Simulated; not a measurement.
# KLaO2, a composed functional: a self-consistent calculation at fixed positions

Program: an electronic-structure code (development build), plane waves with its own PAW datasets. The cell matches entry 1534369 of the Crystallography Open Database, at 0.990 times its volume per atom.

## Input

Lengths are in Å, energies in eV and positions fractional. Keys for the starting density, mixing and convergence are left out.

```yaml
crystal:
  lattice:
    - [3.687929, 0.0, 0.0]
    - [-1.843965, 3.193846, 0.0]
    - [-1.843965, 1.064615, 6.216323]
  atoms:
    - { symbol: K, position: [0.0, 0.0, 0.0] }
    - { symbol: La, position: [0.5, 0.5, 0.5] }
    - { symbol: O, position: [0.24, 0.76, 0.72] }
    - { symbol: O, position: [0.76, 0.24, 0.28] }
kpoints:
  mp_grid: { grid: [4, 4, 2], shift: [0, 0, 0] }
magnetization:
  spin_polarized: false
scf:
  occupations: { method: fermi_dirac }
hamiltonian:
  pseudopotentials: { kind: paw }
  xc: { exchange: pbe, correlation: pbe, exx: { coeff: 0.119 } }
basis:
  ecutwfc: 420
```

## Result

The hybrid ran on the mesh above. Its free energy and density were then corrected to a 6×6×3 mesh, by adding the change that a PBE run showed between the two meshes.

- Free energy: -8930.0475 eV per cell, -2232.5119 eV per atom (its zero depends on the PAW datasets)
- Valence electrons: 32
- k-points at the start of the run: 14
- Spin: not polarised

Electrons near each atom are the smooth valence density's integral over a sphere (radii in Å: K 1.40, La 1.40, O 0.95). The spheres may overlap, only waves up to 11 Å⁻¹ are summed, and the values aren't ionic charges.

| Atom | Electrons |
|---|---|
| K 1 | 7.92 |
| La 2 | 8.20 |
| O 3 | 5.63 |
| O 4 | 5.63 |

Long-wave Fourier components of the smooth valence density, as its integral over the cell times exp(-iG·r), in electrons:

| h k l | d, Å | Re | Im |
|---|---|---|---|
| 0 0 1 | 6.216 | -2.88 | 0.00 |
| 1 0 0 | 3.148 | 1.56 | 0.00 |
| 1 -1 -1 | 3.148 | 1.56 | 0.00 |
| 0 1 0 | 3.148 | 1.56 | 0.00 |
| 0 0 2 | 3.108 | 0.79 | 0.00 |
| 1 -1 -2 | 2.635 | 15.8 | 0.00 |
| 0 1 -1 | 2.635 | 15.8 | 0.00 |
| 1 0 1 | 2.635 | 15.8 | 0.00 |
| 0 1 2 | 2.426 | 3.76 | 0.00 |
| 1 0 -2 | 2.426 | 3.76 | 0.00 |
| 1 -1 1 | 2.426 | 3.76 | 0.00 |
| 0 0 3 | 2.072 | 4.89 | 0.00 |
| 0 1 -2 | 2.046 | -1.22 | 0.00 |
| 1 0 2 | 2.046 | -1.22 | 0.00 |

This state isn't known to be the ground state.
